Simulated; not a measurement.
# Yb4In2Bi4, BLYP: a self-consistent calculation at fixed positions

Program: an electronic-structure code (development build), plane waves with its own PAW datasets. The cell is a known structure type with other elements put in, at an estimated volume. It was generated, and needn't be a real material.

## Input

Lengths are in Å, energies in eV and positions fractional. Keys for the starting density, mixing and convergence are left out.

```yaml
crystal:
  lattice:
    - [7.88995961, 0.0, 0.0]
    - [0.0, 7.88995961, 0.0]
    - [0.0, 0.0, 4.71589026]
  symmetry: { detect: false, time_reversal: true }
  atoms:
    - { symbol: Yb, position: [0.17477, 0.67477, 0.5], spin: 1.0 }
    - { symbol: Yb, position: [0.32523, 0.17477, 0.5], spin: 1.0 }
    - { symbol: Yb, position: [0.82523, 0.32523, 0.5], spin: 1.0 }
    - { symbol: Yb, position: [0.67477, 0.82523, 0.5], spin: 1.0 }
    - { symbol: In, position: [0.0, 0.0, 0.0] }
    - { symbol: In, position: [0.5, 0.5, 0.0] }
    - { symbol: Bi, position: [0.377, 0.877, 0.0] }
    - { symbol: Bi, position: [0.123, 0.377, 0.0] }
    - { symbol: Bi, position: [0.623, 0.123, 0.0] }
    - { symbol: Bi, position: [0.877, 0.623, 0.0] }
kpoints:
  mp_grid: { grid: [3, 3, 4], shift: [0.5, 0.5, 0.0] }
magnetization:
  spin_polarized: true
scf:
  occupations: { method: fermi_dirac }
  lower_state_search: "off"
hamiltonian:
  pseudopotentials: { kind: paw }
  xc: blyp
basis:
  ecutwfc: 420
```

## Result

- Free energy: -116204.9581 eV per cell, -11620.4958 eV per atom (its zero depends on the PAW datasets)
- Energy extrapolated to zero smearing: -116204.8032 eV per cell
- Valence electrons: 182
- k-points at the start of the run: 19
- Spin: collinear, with every site's spin moment under 0.01 μB

Electrons near each atom are the smooth valence density's integral over a sphere (radii in Å: Yb 1.40, In 1.40, Bi 1.40). The spheres may overlap, only waves up to 11 Å⁻¹ are summed, and the values aren't ionic charges.

| Atom | Electrons |
|---|---|
| Yb 1 | 22.04 |
| Yb 2 | 22.04 |
| Yb 3 | 22.04 |
| Yb 4 | 22.04 |
| In 5 | 11.49 |
| In 6 | 11.49 |
| Bi 7 | 13.09 |
| Bi 8 | 13.09 |
| Bi 9 | 13.09 |
| Bi 10 | 13.09 |

Long-wave Fourier components of the smooth valence density, as its integral over the cell times exp(-iG·r), in electrons:

| h k l | d, Å | Re | Im |
|---|---|---|---|
| 1 1 0 | 5.579 | -20.6 | 0.00 |
| 1 -1 0 | 5.579 | -20.6 | 0.00 |
| 0 0 1 | 4.716 | -14.8 | 0.00 |
| 0 2 0 | 3.945 | -24.3 | 0.00 |
| 2 0 0 | 3.945 | -24.3 | 0.00 |
| 1 1 1 | 3.602 | 13.1 | 0.00 |
| 1 1 -1 | 3.602 | 13.1 | 0.00 |
| 1 -1 1 | 3.602 | 13.1 | 0.00 |
| 1 -1 -1 | 3.602 | 13.1 | 0.00 |
| 1 2 0 | 3.529 | -25.6 | 0.00 |
| 1 -2 0 | 3.529 | 25.6 | 0.00 |
| 2 1 0 | 3.529 | 25.6 | 0.00 |
| 2 -1 0 | 3.529 | -25.6 | 0.00 |
| 0 2 1 | 3.026 | 54.7 | 0.00 |

This state isn't known to be the ground state.
